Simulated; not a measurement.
# Ru5Au2, a composed functional: a self-consistent calculation at fixed positions

Program: an electronic-structure code (development build), plane waves with its own PAW datasets. The cell is a crystal's, with a point defect. It was generated, and needn't be a real material.

## Input

Lengths are in Å, energies in eV and positions fractional. Keys for the starting density, mixing and convergence are left out.

```yaml
crystal:
  lattice:
    - [7.683343, -0.003013, -0.006724]
    - [-0.001507, 3.839732, -0.001086]
    - [-0.003362, -0.001086, 3.831223]
  atoms:
    - { symbol: Ru, position: [0.989687, 0.519019, 0.471736] }
    - { symbol: Ru, position: [0.510937, 0.500066, 0.474573] }
    - { symbol: Ru, position: [0.737698, 0.015155, 0.504334] }
    - { symbol: Ru, position: [0.249118, 0.536913, 0.973388] }
    - { symbol: Ru, position: [0.751015, 0.492569, 0.98013] }
    - { symbol: Au, position: [0.998532, 0.992934, 0.984144] }
    - { symbol: Au, position: [0.484519, 0.016122, 0.987224] }
kpoints:
  mp_grid: { grid: [3, 5, 5], shift: [0.5, 0.5, 0.0] }
magnetization:
  spin_polarized: false
scf:
  occupations: { method: methfessel_paxton, width: 0.039 }
  lower_state_search: "off"
hamiltonian:
  pseudopotentials: { kind: paw }
  xc: { exchange: slater, correlation: lyp }
basis:
  ecutwfc: 420
```

## Result

- Free energy: -54043.3113 eV per cell, -7720.4730 eV per atom (its zero depends on the PAW datasets)
- Energy extrapolated to zero smearing: -54043.3112 eV per cell
- Valence electrons: 118
- k-points at the start of the run: 38
- Spin: not polarised

Electrons near each atom are the smooth valence density's integral over a sphere (radii in Å: Ru 1.40, Au 1.40). The spheres may overlap, only waves up to 11 Å⁻¹ are summed, and the values aren't ionic charges.

| Atom | Electrons |
|---|---|
| Ru 1 | 15.15 |
| Ru 2 | 15.22 |
| Ru 3 | 15.32 |
| Ru 4 | 14.99 |
| Ru 5 | 15.34 |
| Au 6 | 18.13 |
| Au 7 | 18.13 |

Long-wave Fourier components of the smooth valence density, as its integral over the cell times exp(-iG·r), in electrons:

| h k l | d, Å | Re | Im |
|---|---|---|---|
| 1 0 0 | 7.683 | -0.87 | 15.0 |
| 2 0 0 | 3.842 | 15.8 | 1.09 |
| 0 1 0 | 3.840 | -6.49 | 1.59 |
| 0 0 1 | 3.831 | 16.2 | 2.28 |
| 1 -1 0 | 3.436 | -4.51 | 4.43 |
| 1 1 0 | 3.434 | 3.00 | 10.9 |
| 1 0 -1 | 3.431 | 0.56 | -13.2 |
| 1 0 1 | 3.426 | 1.48 | -13.0 |
| 2 -1 0 | 2.717 | 12.3 | 1.23 |
| 2 0 -1 | 2.715 | -4.51 | 7.44 |
| 2 1 0 | 2.715 | 12.2 | 0.66 |
| 0 1 -1 | 2.713 | 12.4 | -1.76 |
| 0 1 1 | 2.711 | 12.3 | 3.33 |
| 2 0 1 | 2.710 | -4.76 | -0.10 |

This state isn't known to be the ground state.
